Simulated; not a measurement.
# Na4C8Ag4N8, r2SCAN: a self-consistent calculation at fixed positions

Program: an electronic-structure code (development build), plane waves with its own PAW datasets. The cell is a slab in vacuum. It was generated, and needn't be a real material.

## Input

Lengths are in Å, energies in eV and positions fractional. Keys for the starting density, mixing and convergence are left out.

```yaml
crystal:
  lattice:
    - [3.842564, 0.0, 0.0]
    - [0.482131, 17.704399, 0.0]
    - [0.0, 0.0, 23.1459615]
  atoms:
    - { symbol: Na, position: [0.90074, 0.248841, 0.38983358] }
    - { symbol: Na, position: [0.396445, 0.253166, 0.53014083] }
    - { symbol: Na, position: [0.863584, 0.754483, 0.39828226] }
    - { symbol: Na, position: [0.377321, 0.753475, 0.54000685] }
    - { symbol: C, position: [0.362803, 0.886779, 0.36723469] }
    - { symbol: C, position: [0.888933, 0.891595, 0.50747055] }
    - { symbol: C, position: [0.280983, 0.613039, 0.4537604] }
    - { symbol: C, position: [0.8257, 0.614828, 0.59642007] }
    - { symbol: C, position: [0.395059, 0.108467, 0.42050949] }
    - { symbol: C, position: [0.93253, 0.11162, 0.5645683] }
    - { symbol: C, position: [0.968861, 0.395485, 0.47725588] }
    - { symbol: C, position: [0.503911, 0.396389, 0.62281531] }
    - { symbol: Ag, position: [0.144253, 0.498374, 0.4645699] }
    - { symbol: Ag, position: [0.66135, 0.500647, 0.60745985] }
    - { symbol: Ag, position: [0.404844, 0.997103, 0.39370551] }
    - { symbol: Ag, position: [0.902696, 0.005189, 0.53852373] }
    - { symbol: "N", position: [0.882863, 0.831078, 0.49274292] }
    - { symbol: "N", position: [0.387285, 0.831859, 0.63276531] }
    - { symbol: "N", position: [0.376776, 0.672082, 0.44285571] }
    - { symbol: "N", position: [0.896976, 0.675657, 0.58556788] }
    - { symbol: "N", position: [0.399901, 0.171544, 0.43609592] }
    - { symbol: "N", position: [0.937833, 0.177221, 0.58126339] }
    - { symbol: "N", position: [0.909642, 0.329796, 0.48362442] }
    - { symbol: "N", position: [0.454574, 0.329139, 0.62465958] }
kpoints:
  mp_grid: { grid: [5, 1, 1], shift: [0.5, 0.5, 0.0] }
magnetization:
  spin_polarized: false
scf:
  occupations: { method: fermi_dirac }
  lower_state_search: "off"
hamiltonian:
  pseudopotentials: { kind: paw }
  xc: r2scan
efield:
  axis: 3
  dipole_correction: true
basis:
  ecutwfc: 500
```

## Result

- Free energy: -41443.5273 eV per cell, -1726.8136 eV per atom (its zero depends on the PAW datasets)
- Energy extrapolated to zero smearing: -41443.2878 eV per cell
- Valence electrons: 184
- k-points at the start of the run: 3
- Spin: not polarised

Electrons near each atom are the smooth valence density's integral over a sphere (radii in Å: Na 1.40, C 1.06, Ag 1.40, N 1.02). The spheres may overlap, only waves up to 11 Å⁻¹ are summed, and the values aren't ionic charges.

| Atom | Electrons |
|---|---|
| Na 1 | 8.13 |
| Na 2 | 8.20 |
| Na 3 | 8.14 |
| Na 4 | 8.21 |
| C 5 | 3.13 |
| C 6 | 4.71 |
| C 7 | 4.63 |
| C 8 | 4.63 |
| C 9 | 4.54 |
| C 10 | 4.42 |
| C 11 | 4.49 |
| C 12 | 4.46 |
| Ag 13 | 18.20 |
| Ag 14 | 18.16 |
| Ag 15 | 18.20 |
| Ag 16 | 18.19 |
| N 17 | 5.43 |
| N 18 | 4.06 |
| N 19 | 5.37 |
| N 20 | 5.35 |
| N 21 | 5.31 |
| N 22 | 5.13 |
| N 23 | 5.23 |
| N 24 | 5.13 |

Long-wave Fourier components of the smooth valence density, as its integral over the cell times exp(-iG·r), in electrons:

| h k l | d, Å | Re | Im |
|---|---|---|---|
| 0 0 1 | 23.146 | -160 | 1.70 |
| 0 1 0 | 17.704 | 0.44 | 0.02 |
| 0 1 1 | 14.062 | 1.04 | -19.4 |
| 0 1 -1 | 14.062 | -1.35 | 19.9 |
| 0 0 2 | 11.573 | 98.8 | -1.91 |
| 0 1 2 | 9.687 | -1.92 | 24.9 |
| 0 1 -2 | 9.687 | 1.06 | -26.4 |
| 0 2 0 | 8.852 | 22.4 | 1.19 |
| 0 2 1 | 8.268 | -21.5 | 3.35 |
| 0 2 -1 | 8.268 | -17.2 | -2.00 |
| 0 0 3 | 7.715 | -28.8 | 0.60 |
| 0 1 3 | 7.073 | 1.52 | -11.5 |
| 0 1 -3 | 7.073 | 0.09 | 13.2 |
| 0 2 2 | 7.031 | 14.1 | -7.66 |

This state isn't known to be the ground state.
